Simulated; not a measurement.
# Cl4Ni2, RPBE: a self-consistent calculation at fixed positions

Program: an electronic-structure code (development build), plane waves with its own PAW datasets. The cell is a known structure type with other elements put in, at an estimated volume. It was generated, and needn't be a real material.

## Input

Lengths are in Å, energies in eV and positions fractional. Keys for the starting density, mixing and convergence are left out.

```yaml
crystal:
  lattice:
    - [1.650929, 2.859496, 0.0]
    - [-3.30186, 3.812661, 6.306922]
    - [1.650929, 0.953165, 6.306922]
  atoms:
    - { symbol: Cl, position: [0.3685, 0.2105, 0.0525] }
    - { symbol: Cl, position: [0.8685, 0.7105, 0.5525] }
    - { symbol: Ni, position: [0.0, 0.0, 0.0] }
    - { symbol: Ni, position: [0.5, 0.5, 0.5] }
    - { symbol: Cl, position: [0.131, 0.623, 0.115] }
    - { symbol: Cl, position: [0.631, 0.123, 0.615] }
kpoints:
  mp_grid: { grid: [6, 3, 4], shift: [0.0, 0.5, 0.0] }
magnetization:
  spin_polarized: true
  magnetic_field: -14.5
scf:
  occupations: { method: fermi_dirac }
hamiltonian:
  pseudopotentials: { kind: paw }
  xc: rpbe
basis:
  ecutwfc: 420
```

## Result

- Free energy: -16023.9478 eV per cell, -2670.6580 eV per atom (its zero depends on the PAW datasets)
- Energy extrapolated to zero smearing: -16023.8844 eV per cell
- Valence electrons: 64
- k-points at the start of the run: 38
- Spin: collinear
- Total spin moment of the cell: about -4.0 μB

Electrons near each atom are the smooth valence density's integral over a sphere (radii in Å: Cl 1.28, Ni 1.38). The spheres may overlap, only waves up to 11 Å⁻¹ are summed, and the values aren't ionic charges. The spin moments are the program's own, from other spheres that don't overlap.

| Atom | Electrons | Spin moment, μB |
|---|---|---|
| Cl 1 | 6.19 | -0.23 |
| Cl 2 | 6.19 | -0.23 |
| Ni 3 | 17.04 | -1.46 |
| Ni 4 | 17.04 | -1.46 |
| Cl 5 | 6.19 | -0.25 |
| Cl 6 | 6.19 | -0.25 |

Long-wave Fourier components of the smooth valence density, as its integral over the cell times exp(-iG·r), in electrons:

| h k l | d, Å | Re | Im |
|---|---|---|---|
| 0 1 1 | 6.307 | 31.3 | -0.01 |
| 0 2 2 | 3.154 | 12.8 | 0.11 |
| 1 0 1 | 2.827 | 20.7 | -9.43 |
| 1 1 0 | 2.827 | 20.7 | 9.43 |
| 0 2 0 | 2.827 | 20.7 | -9.43 |
| 1 2 1 | 2.737 | 23.0 | 4.82 |
| 1 -1 0 | 2.737 | 23.0 | -4.82 |
| 0 1 -1 | 2.737 | 23.0 | -4.82 |
| 1 1 2 | 2.447 | 27.0 | 4.85 |
| 1 0 -1 | 2.447 | 27.0 | -4.85 |
| 0 3 1 | 2.447 | 27.0 | 4.85 |
| 1 3 2 | 2.281 | 26.9 | -6.55 |
| 1 -2 -1 | 2.281 | 26.9 | 6.55 |
| 0 0 2 | 2.281 | 26.9 | -6.55 |

This state isn't known to be the ground state.
